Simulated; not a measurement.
# Ga2Rh2, a composed functional: a self-consistent calculation at fixed positions

Program: an electronic-structure code (development build), plane waves with its own PAW datasets. The cell is a known structure type with other elements put in, then strained and with its atoms displaced. It was generated, and needn't be a real material.

## Input

Lengths are in Å, energies in eV and positions fractional. Keys for the starting density, mixing and convergence are left out.

```yaml
crystal:
  lattice:
    - [-0.001576, 3.138604, 3.146737]
    - [3.142326, -0.001289, 3.14645]
    - [3.141928, 3.137919, -0.000891]
  atoms:
    - { symbol: Ga, position: [0.95953, 0.008978, 0.039153] }
    - { symbol: Ga, position: [0.22125, 0.240491, 0.361085] }
    - { symbol: Rh, position: [0.407219, 0.547031, 0.559288] }
    - { symbol: Rh, position: [0.754912, 0.702513, 0.838384] }
kpoints:
  mp_grid: { grid: [5, 5, 5], shift: [0.5, 0.0, 0.5] }
magnetization:
  spin_polarized: false
scf:
  occupations: { method: fermi_dirac }
  lower_state_search: "off"
hamiltonian:
  pseudopotentials: { kind: paw }
  xc: { exchange: r2scan, correlation: pbe }
basis:
  ecutwfc: 500
```

## Result

- Free energy: -20409.0182 eV per cell, -5102.2546 eV per atom (its zero depends on the PAW datasets)
- Energy extrapolated to zero smearing: -20408.9696 eV per cell
- Valence electrons: 60
- k-points at the start of the run: 63
- Spin: not polarised

Electrons near each atom are the smooth valence density's integral over a sphere (radii in Å: Ga 1.40, Rh 1.40). The spheres may overlap, only waves up to 11 Å⁻¹ are summed, and the values aren't ionic charges.

| Atom | Electrons |
|---|---|
| Ga 1 | 12.12 |
| Ga 2 | 12.13 |
| Rh 3 | 16.41 |
| Rh 4 | 16.40 |

Long-wave Fourier components of the smooth valence density, as the integral over the cell of the density times exp(-iG·r), in electrons:

| h k l | d, Å | Re | Im |
|---|---|---|---|
| 1 0 0 | 3.630 | 1.51 | -1.76 |
| 0 1 0 | 3.630 | -4.88 | 4.87 |
| 0 0 1 | 3.629 | -1.73 | 4.91 |
| 1 1 1 | 3.628 | -1.44 | -2.33 |
| 1 1 0 | 3.147 | 0.03 | -0.19 |
| 0 1 1 | 3.143 | -0.63 | -1.32 |
| 1 0 1 | 3.139 | 2.86 | 13.3 |
| 1 0 -1 | 2.224 | 22.6 | 19.7 |
| 1 2 1 | 2.223 | 29.2 | -6.45 |
| 0 1 -1 | 2.223 | 25.6 | 13.0 |
| 2 1 1 | 2.222 | 28.7 | 0.76 |
| 1 -1 0 | 2.222 | 26.8 | 6.65 |
| 1 1 2 | 2.220 | 22.3 | -18.2 |
| 2 1 0 | 1.897 | 0.75 | -1.72 |

This state isn't known to be the ground state.
